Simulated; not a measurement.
# Rb3Cl6Sc, PBE: a self-consistent calculation at fixed positions

Program: an electronic-structure code (development build), plane waves with its own PAW datasets. The cell is a known structure type with other elements put in, then strained and with its atoms displaced. It was generated, and needn't be a real material.

## Input

Lengths are in Å, energies in eV and positions fractional. Keys for the starting density, mixing and convergence are left out.

```yaml
crystal:
  lattice:
    - [0.047954, 5.434265, 5.609278]
    - [5.321261, 0.106438, 5.550794]
    - [5.375038, 5.429558, 0.052661]
  atoms:
    - { symbol: Rb, position: [0.251439, 0.248371, 0.25506] }
    - { symbol: Rb, position: [0.752295, 0.74668, 0.742736] }
    - { symbol: Rb, position: [0.501077, 0.504612, 0.492893] }
    - { symbol: Cl, position: [0.252109, 0.755904, 0.755167] }
    - { symbol: Cl, position: [0.757398, 0.252681, 0.755235] }
    - { symbol: Cl, position: [0.759495, 0.242809, 0.233315] }
    - { symbol: Cl, position: [0.241642, 0.770872, 0.237873] }
    - { symbol: Cl, position: [0.766158, 0.754081, 0.23786] }
    - { symbol: Cl, position: [0.253159, 0.23363, 0.757273] }
    - { symbol: Sc, position: [0.003434, 0.000779, 0.997004] }
kpoints:
  mp_grid: { grid: [3, 3, 3], shift: [0.5, 0.5, 0.5] }
magnetization:
  spin_polarized: false
scf:
  occupations: { method: fermi_dirac }
  lower_state_search: "off"
hamiltonian:
  pseudopotentials: { kind: paw }
  xc: pbe
basis:
  ecutwfc: 420
```

## Result

- Free energy: -18434.0959 eV per cell, -1843.4096 eV per atom (its zero depends on the PAW datasets)
- Energy extrapolated to zero smearing: -18434.0959 eV per cell
- Valence electrons: 80
- k-points at the start of the run: 14
- Spin: not polarised

Electrons near each atom are the smooth valence density's integral over a sphere (radii in Å: Rb 1.40, Cl 1.28, Sc 1.40). The spheres may overlap, only waves up to 11 Å⁻¹ are summed, and the values aren't ionic charges.

| Atom | Electrons |
|---|---|
| Rb 1 | 7.42 |
| Rb 2 | 7.42 |
| Rb 3 | 7.63 |
| Cl 4 | 6.24 |
| Cl 5 | 6.23 |
| Cl 6 | 6.24 |
| Cl 7 | 6.24 |
| Cl 8 | 6.22 |
| Cl 9 | 6.22 |
| Sc 10 | 9.30 |

Long-wave Fourier components of the smooth valence density, as its integral over the cell times exp(-iG·r), in electrons:

| h k l | d, Å | Re | Im |
|---|---|---|---|
| 1 1 1 | 6.334 | 4.68 | -0.15 |
| 1 0 0 | 6.257 | 3.33 | -0.19 |
| 0 0 1 | 6.255 | 3.61 | -0.08 |
| 0 1 0 | 6.170 | 3.81 | 0.14 |
| 1 1 0 | 5.553 | 13.8 | -1.49 |
| 1 0 1 | 5.377 | 13.7 | -0.52 |
| 0 1 1 | 5.323 | 13.7 | -0.52 |
| 2 1 1 | 3.903 | 14.3 | 0.56 |
| 1 0 -1 | 3.845 | 14.2 | 0.44 |
| 1 2 1 | 3.840 | 14.2 | -1.44 |
| 0 1 -1 | 3.824 | 14.2 | -0.11 |
| 1 1 2 | 3.820 | 14.2 | 0.53 |
| 1 -1 0 | 3.748 | 13.9 | -1.53 |
| 2 2 1 | 3.349 | 1.48 | -0.15 |

This state isn't known to be the ground state.
